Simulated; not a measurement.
# NiF2N2, r2SCAN +U: a self-consistent calculation at fixed positions

Program: an electronic-structure code (development build), plane waves with its own PAW datasets. The cell is a known structure type with other elements put in, then strained and with its atoms displaced. It was generated, and needn't be a real material.

## Input

Lengths are in Å, energies in eV and positions fractional. Keys for the starting density, mixing and convergence are left out.

```yaml
crystal:
  lattice:
    - [0.00155, 2.938325, -0.00182]
    - [2.937525, 0.00155, 0.000112]
    - [1.469347, 1.473044, -5.026318]
  atoms:
    - { symbol: Ni, position: [0.009601, 0.976638, 0.006413] }
    - { symbol: F, position: [0.275131, 0.336824, 0.303588] }
    - { symbol: F, position: [0.670315, 0.67577, 0.693877] }
    - { symbol: "N", position: [0.130736, 0.160178, 0.71043] }
    - { symbol: "N", position: [0.894597, 0.879222, 0.307837] }
kpoints:
  mp_grid: { grid: [6, 6, 4], shift: [0.5, 0.5, 0.5] }
magnetization:
  spin_polarized: true
scf:
  occupations: { method: fermi_dirac }
hamiltonian:
  pseudopotentials: { kind: paw }
  xc: r2scan
  hubbard: { projectors: atomic, sites: [{ species: Ni, l: d, u_eff: 4.86 }] }
basis:
  ecutwfc: 500
```

## Result

- Free energy: -8216.7669 eV per cell, -1643.3534 eV per atom (its zero depends on the PAW datasets)
- Energy extrapolated to zero smearing: -8216.7303 eV per cell
- Valence electrons: 42
- k-points at the start of the run: 72
- Spin: collinear
- Total spin moment of the cell: about 2.4 μB

Electrons near each atom are the smooth valence density's integral over a sphere (radii in Å: Ni 1.38, F 0.96, N 1.02). The spheres may overlap, only waves up to 11 Å⁻¹ are summed, and the values aren't ionic charges. The spin moments are the program's own, from other spheres that don't overlap.

| Atom | Electrons | Spin moment, μB |
|---|---|---|
| Ni 1 | 19.78 | -0.14 |
| F 2 | 6.64 | 0.25 |
| F 3 | 6.62 | 0.28 |
| N 4 | 4.91 | 0.58 |
| N 5 | 4.87 | 0.70 |

Eigenvalues of the Hubbard occupation matrices (spin up; spin down):

- Ni 1 3d: 0.77 0.82 0.86 0.99 1.00; 0.83 0.89 0.90 0.99 0.99

Long-wave Fourier components of the smooth valence density, as its integral over the cell times exp(-iG·r), in electrons:

| h k l | d, Å | Re | Im |
|---|---|---|---|
| 0 0 1 | 5.026 | 9.15 | -0.49 |
| 1 0 1 | 2.821 | 7.71 | -3.08 |
| 0 1 0 | 2.820 | 11.8 | 1.62 |
| 0 1 1 | 2.820 | 9.52 | 0.99 |
| 1 0 0 | 2.819 | 14.2 | -1.70 |
| 0 0 2 | 2.513 | 0.48 | -0.63 |
| 1 0 2 | 2.210 | 14.1 | 0.62 |
| 0 1 -1 | 2.209 | 15.5 | 1.95 |
| 0 1 2 | 2.209 | 15.1 | 1.53 |
| 1 0 -1 | 2.208 | 16.0 | 1.26 |
| 1 1 1 | 2.079 | 22.5 | 0.51 |
| 1 -1 0 | 2.076 | 22.7 | -0.33 |
| 1 1 2 | 1.921 | 8.71 | 0.62 |
| 1 1 0 | 1.920 | 4.88 | 0.31 |

This state isn't known to be the ground state.
